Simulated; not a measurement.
# Se4K2Nb2, PBE: a self-consistent calculation at fixed positions

Program: an electronic-structure code (development build), plane waves with its own PAW datasets. The cell is a crystal's, with a point defect. It was generated, and needn't be a real material.

## Input

Lengths are in Å, energies in eV and positions fractional. Keys for the starting density, mixing and convergence are left out.

```yaml
crystal:
  lattice:
    - [3.624176, -0.00845, -0.004334]
    - [-1.819405, 3.097427, 0.074407]
    - [-0.021221, 0.40845, 17.276261]
  atoms:
    - { symbol: Se, position: [0.06371, 0.036948, 0.007265] }
    - { symbol: K, position: [0.990946, 0.995378, 0.498474] }
    - { symbol: K, position: [0.271746, 0.585992, 0.147433] }
    - { symbol: Se, position: [0.558583, 0.362392, 0.648267] }
    - { symbol: Se, position: [0.219711, 0.613577, 0.342399] }
    - { symbol: Se, position: [0.65085, 0.305981, 0.841] }
    - { symbol: Nb, position: [0.951535, 0.953607, 0.280383] }
    - { symbol: Nb, position: [0.972229, 0.008285, 0.751089] }
kpoints:
  mp_grid: { grid: [6, 6, 1], shift: [0.5, 0.0, 0.0] }
magnetization:
  spin_polarized: false
scf:
  occupations: { method: fermi_dirac }
  lower_state_search: "off"
hamiltonian:
  pseudopotentials: { kind: paw }
  xc: pbe
basis:
  ecutwfc: 420
```

## Result

- Free energy: -34056.6706 eV per cell, -4257.0838 eV per atom (its zero depends on the PAW datasets)
- Energy extrapolated to zero smearing: -34056.5462 eV per cell
- Valence electrons: 108
- k-points at the start of the run: 18
- Spin: not polarised

Electrons near each atom are the smooth valence density's integral over a sphere (radii in Å: Se 1.40, K 1.40, Nb 1.40). The spheres may overlap, only waves up to 11 Å⁻¹ are summed, and the values aren't ionic charges.

| Atom | Electrons |
|---|---|
| Se 1 | 14.65 |
| K 2 | 7.87 |
| K 3 | 7.99 |
| Se 4 | 15.11 |
| Se 5 | 15.75 |
| Se 6 | 15.10 |
| Nb 7 | 11.84 |
| Nb 8 | 11.29 |

Long-wave Fourier components of the smooth valence density, as its integral over the cell times exp(-iG·r), in electrons:

| h k l | d, Å | Re | Im |
|---|---|---|---|
| 0 0 1 | 17.262 | 0.48 | 5.16 |
| 0 0 2 | 8.631 | -18.6 | 8.68 |
| 0 0 3 | 5.754 | 19.0 | -1.89 |
| 0 0 4 | 4.316 | 1.10 | -17.7 |
| 0 0 5 | 3.452 | 0.52 | -5.81 |
| 1 -1 0 | 3.133 | 16.9 | -8.19 |
| 1 0 0 | 3.120 | 13.7 | -3.79 |
| 1 -1 -1 | 3.096 | -21.7 | -7.56 |
| 0 1 0 | 3.091 | 5.78 | -9.63 |
| 1 0 1 | 3.082 | -18.4 | -14.8 |
| 1 -1 1 | 3.068 | 26.3 | 4.29 |
| 0 1 1 | 3.067 | 34.3 | -4.70 |
| 1 0 -1 | 3.059 | 28.0 | 15.5 |
| 0 1 -1 | 3.018 | -17.1 | -7.25 |

This state isn't known to be the ground state.
